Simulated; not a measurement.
# Sn12O24, PBE +U: a self-consistent calculation at fixed positions

Program: an electronic-structure code (development build), plane waves with its own PAW datasets. The cell is a crystal's, with a point defect. It was generated, and needn't be a real material.

## Input

Lengths are in Å, energies in eV and positions fractional. Keys for the starting density, mixing and convergence are left out.

```yaml
crystal:
  lattice:
    - [4.71723653, 4.71723653, 0.0]
    - [-4.71723653, 4.71723653, 0.0]
    - [0.0, 0.0, 9.34012832]
  atoms:
    - { symbol: Sn, position: [0.0, 0.009927257, 0.008441545] }
    - { symbol: Sn, position: [0.0, 0.0, 0.333333333] }
    - { symbol: Sn, position: [0.0, 0.009927257, 0.658225121] }
    - { symbol: Sn, position: [0.5, 0.5, 0.0] }
    - { symbol: Sn, position: [0.5, 0.5, 0.333333333] }
    - { symbol: Sn, position: [0.5, 0.5, 0.666666667] }
    - { symbol: Sn, position: [0.5, 0.0, 0.166666667] }
    - { symbol: Sn, position: [0.5, 0.0, 0.5] }
    - { symbol: Sn, position: [0.5, 0.0, 0.833333333] }
    - { symbol: Sn, position: [0.0, 0.5, 0.166666667] }
    - { symbol: Sn, position: [0.0, 0.5, 0.5] }
    - { symbol: Sn, position: [0.0, 0.48456518, 0.833333333] }
    - { symbol: O, position: [0.304, 0.0, 0.0] }
    - { symbol: O, position: [0.304, 0.0, 0.333333333] }
    - { symbol: O, position: [0.304, 0.0, 0.666666667] }
    - { symbol: O, position: [0.804, 0.5, 0.0] }
    - { symbol: O, position: [0.804, 0.5, 0.333333333] }
    - { symbol: O, position: [0.804, 0.5, 0.666666667] }
    - { symbol: O, position: [0.696, 0.0, 0.0] }
    - { symbol: O, position: [0.696, 0.0, 0.333333333] }
    - { symbol: O, position: [0.696, 0.0, 0.666666667] }
    - { symbol: O, position: [0.196, 0.5, 0.0] }
    - { symbol: O, position: [0.196, 0.5, 0.333333333] }
    - { symbol: O, position: [0.196, 0.5, 0.666666667] }
    - { symbol: O, position: [0.5, 0.696, 0.166666667] }
    - { symbol: O, position: [0.5, 0.696, 0.5] }
    - { symbol: O, position: [0.5, 0.696, 0.833333333] }
    - { symbol: O, position: [0.0, 0.196, 0.166666667] }
    - { symbol: O, position: [0.0, 0.196, 0.5] }
    - { symbol: O, position: [0.0, 0.196, 0.833333333] }
    - { symbol: O, position: [0.5, 0.304, 0.166666667] }
    - { symbol: O, position: [0.5, 0.304, 0.5] }
    - { symbol: O, position: [0.5, 0.304, 0.833333333] }
    - { symbol: O, position: [0.0, 0.804, 0.166666667] }
    - { symbol: O, position: [0.0, 0.804, 0.5] }
    - { symbol: O, position: [0.0, 0.804, 0.833333333], spin: 1.0 }
kpoints:
  mp_grid: { grid: [3, 3, 2], shift: [0.5, 0.5, 0.0] }
magnetization:
  spin_polarized: true
scf:
  occupations: { method: fermi_dirac, width: 0.0371 }
hamiltonian:
  pseudopotentials: { kind: paw }
  xc: pbe
  hubbard:
    projectors: all-electron-ortho-atomic
    sites: [{ species: O, l: p, u_eff: 8.87 }]
basis:
  ecutwfc: 420
total_charge: 1
```

## Result

- Free energy: -85842.3650 eV per cell, -2384.5101 eV per atom (its zero depends on the PAW datasets)
- Energy extrapolated to zero smearing: -85842.3650 eV per cell
- Valence electrons: 311
- k-points at the start of the run: 8
- Spin: collinear

Electrons near each atom are the smooth valence density's integral over a sphere (radii in Å: Sn 1.40, O 0.95). The spheres may overlap, only waves up to 11 Å⁻¹ are summed, and the values aren't ionic charges. The spin moments are the program's own, from other spheres that don't overlap.

| Atom | Electrons | Spin moment, μB |
|---|---|---|
| Sn 1 | 12.77 | 0.00 |
| Sn 2 | 12.73 | 0.00 |
| Sn 3 | 12.78 | 0.00 |
| Sn 4 | 12.73 | 0.00 |
| Sn 5 | 12.72 | 0.00 |
| Sn 6 | 12.73 | 0.00 |
| Sn 7 | 12.72 | 0.00 |
| Sn 8 | 12.72 | 0.00 |
| Sn 9 | 12.73 | 0.00 |
| Sn 10 | 12.72 | 0.00 |
| Sn 11 | 12.72 | 0.00 |
| Sn 12 | 12.78 | 0.00 |
| O 13 | 5.91 | 0.01 |
| O 14 | 5.92 | 0.00 |
| O 15 | 5.91 | 0.01 |
| O 16 | 5.91 | 0.00 |
| O 17 | 5.91 | 0.00 |
| O 18 | 5.91 | 0.00 |
| O 19 | 5.91 | 0.01 |
| O 20 | 5.92 | 0.00 |
| O 21 | 5.91 | 0.01 |
| O 22 | 5.91 | 0.00 |
| O 23 | 5.91 | 0.00 |
| O 24 | 5.91 | 0.00 |
| O 25 | 5.92 | 0.00 |
| O 26 | 5.92 | 0.00 |
| O 27 | 5.92 | 0.00 |
| O 28 | 5.96 | 0.00 |
| O 29 | 5.96 | 0.00 |
| O 30 | 5.95 | 0.00 |
| O 31 | 5.92 | 0.00 |
| O 32 | 5.92 | 0.00 |
| O 33 | 5.92 | 0.00 |
| O 34 | 5.92 | 0.00 |
| O 35 | 5.92 | 0.00 |
| O 36 | 5.56 | 0.85 |

Long-wave Fourier components of the smooth valence density, as its integral over the cell times exp(-iG·r), in electrons:

| h k l | d, Å | Re | Im |
|---|---|---|---|
| 0 0 1 | 9.340 | -0.72 | -1.25 |
| 0 1 0 | 6.671 | -0.13 | -2.83 |
| 1 0 0 | 6.671 | -0.35 | 0.00 |
| 0 1 1 | 5.429 | 1.17 | -1.97 |
| 0 1 -1 | 5.429 | -2.29 | -0.03 |
| 1 0 1 | 5.429 | -0.66 | -1.15 |
| 1 0 -1 | 5.429 | -0.66 | 1.15 |
| 1 1 0 | 4.717 | -0.10 | -2.56 |
| 1 -1 0 | 4.717 | -0.10 | 2.56 |
| 0 0 2 | 4.670 | 1.09 | -1.89 |
| 1 1 1 | 4.211 | 1.06 | -1.77 |
| 1 1 -1 | 4.211 | -2.06 | -0.04 |
| 1 -1 1 | 4.211 | -2.06 | 0.04 |
| 1 -1 -1 | 4.211 | 1.06 | 1.77 |

This state isn't known to be the ground state.
